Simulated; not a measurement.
# PbBeF6Cs2, PBE: a self-consistent calculation at fixed positions

Program: an electronic-structure code (development build), plane waves with its own PAW datasets. The cell is a known structure type with other elements put in, then strained and with its atoms displaced. It was generated, and needn't be a real material.

## Input

Lengths are in Å, energies in eV and positions fractional. Keys for the starting density, mixing and convergence are left out.

```yaml
crystal:
  lattice:
    - [-0.066914, 4.4908, 4.562633]
    - [4.654083, 0.034596, 4.461123]
    - [4.681068, 4.416276, 0.00761]
  atoms:
    - { symbol: Pb, position: [0.505065, 0.499102, 0.493747] }
    - { symbol: Be, position: [0.998298, 0.008168, 0.996139] }
    - { symbol: F, position: [0.779793, 0.21963, 0.217303] }
    - { symbol: F, position: [0.210023, 0.785285, 0.215448] }
    - { symbol: F, position: [0.21616, 0.78973, 0.784588] }
    - { symbol: F, position: [0.786152, 0.21783, 0.781677] }
    - { symbol: F, position: [0.21984, 0.208823, 0.780645] }
    - { symbol: F, position: [0.776813, 0.786207, 0.220385] }
    - { symbol: Cs, position: [0.251922, 0.252261, 0.249531] }
    - { symbol: Cs, position: [0.748555, 0.742392, 0.759155] }
kpoints:
  mp_grid: { grid: [4, 4, 4], shift: [0.0, 0.5, 0.0] }
magnetization:
  spin_polarized: false
scf:
  occupations: { method: fermi_dirac }
  lower_state_search: "off"
hamiltonian:
  pseudopotentials: { kind: paw }
  xc: pbe
basis:
  ecutwfc: 420
```

## Result

- Free energy: -28200.0034 eV per cell, -2820.0003 eV per atom (its zero depends on the PAW datasets)
- Energy extrapolated to zero smearing: -28200.0034 eV per cell
- Valence electrons: 76
- k-points at the start of the run: 32
- Spin: not polarised

Electrons near each atom are the smooth valence density's integral over a sphere (radii in Å: Pb 1.40, Be 1.31, F 0.96, Cs 1.40). The spheres may overlap, only waves up to 11 Å⁻¹ are summed, and the values aren't ionic charges.

| Atom | Electrons |
|---|---|
| Pb 1 | 11.69 |
| Be 2 | 1.83 |
| F 3 | 6.66 |
| F 4 | 6.67 |
| F 5 | 6.66 |
| F 6 | 6.68 |
| F 7 | 6.67 |
| F 8 | 6.66 |
| Cs 9 | 6.70 |
| Cs 10 | 6.70 |

Long-wave Fourier components of the smooth valence density, as its integral over the cell times exp(-iG·r), in electrons:

| h k l | d, Å | Re | Im |
|---|---|---|---|
| 1 0 0 | 5.341 | -1.77 | 0.42 |
| 1 1 1 | 5.241 | -0.42 | -0.12 |
| 0 0 1 | 5.222 | -1.35 | -0.39 |
| 0 1 0 | 5.183 | -1.22 | -0.16 |
| 0 1 1 | 4.700 | 14.2 | 1.12 |
| 1 1 0 | 4.506 | 14.2 | -0.95 |
| 1 0 1 | 4.435 | 14.3 | 0.34 |
| 1 0 -1 | 3.286 | 5.69 | -0.72 |
| 1 -1 0 | 3.239 | 5.91 | -1.13 |
| 1 2 1 | 3.220 | 6.12 | 0.32 |
| 1 1 2 | 3.212 | 5.85 | 0.47 |
| 2 1 1 | 3.200 | 5.84 | -0.95 |
| 0 1 -1 | 3.123 | 5.28 | -0.27 |
| 1 -1 -1 | 2.837 | -9.14 | 0.26 |

This state isn't known to be the ground state.
